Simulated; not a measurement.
# O, r2SCAN: a self-consistent calculation at fixed positions

Program: an electronic-structure code (development build), plane waves with its own PAW datasets. The system is an isolated atom, molecule or cluster in a periodic box.

## Input

Lengths are in Å, energies in eV and positions fractional. Keys for the starting density, mixing and convergence are left out.

```yaml
crystal:
  lattice:
    - [9.350704, 0.0, 0.0]
    - [0.0, 9.352356, 0.0]
    - [0.0, 0.0, 8.781403]
  atoms:
    - { symbol: O, position: [0.821754, 0.387137, 0.111572] }
kpoints:
  mp_grid: { grid: [1, 1, 1], shift: [0.0, 0.0, 0.0] }
magnetization:
  spin_polarized: false
scf:
  occupations: { method: fermi_dirac }
  lower_state_search: "off"
hamiltonian:
  pseudopotentials: { kind: paw }
  xc: r2scan
basis:
  ecutwfc: 500
```

## Result

- Free energy: -560.6442 eV per cell, -560.6442 eV per atom (its zero depends on the PAW datasets)
- Energy extrapolated to zero smearing: -560.4532 eV per cell
- Valence electrons: 6
- k-points at the start of the run: 1
- Spin: not polarised

Electrons near each atom are the smooth valence density's integral over a sphere (radii in Å: O 0.95). The spheres may overlap, only waves up to 11 Å⁻¹ are summed, and the values aren't ionic charges.

| Atom | Electrons |
|---|---|
| O 1 | 5.02 |

Long-wave Fourier components of the smooth valence density, as its integral over the cell times exp(-iG·r), in electrons:

| h k l | d, Å | Re | Im |
|---|---|---|---|
| 0 1 0 | 9.352 | -4.38 | -3.75 |
| 1 0 0 | 9.351 | 2.51 | 5.19 |
| 0 0 1 | 8.781 | 4.38 | -3.70 |
| 1 1 0 | 6.612 | 1.42 | -5.36 |
| 1 -1 0 | 6.612 | -5.08 | -2.21 |
| 0 1 1 | 6.402 | -5.51 | -0.04 |
| 0 1 -1 | 6.402 | -0.88 | -5.44 |
| 1 0 1 | 6.401 | 5.04 | 2.24 |
| 1 0 -1 | 6.401 | -1.36 | 5.34 |
| 1 1 1 | 5.282 | -2.27 | -4.79 |
| 1 1 -1 | 5.282 | 4.34 | -3.04 |
| 1 -1 1 | 5.282 | -5.08 | 1.52 |
| 1 -1 -1 | 5.282 | -2.35 | -4.75 |
| 0 2 0 | 4.676 | 0.78 | 5.07 |

This state isn't known to be the ground state.
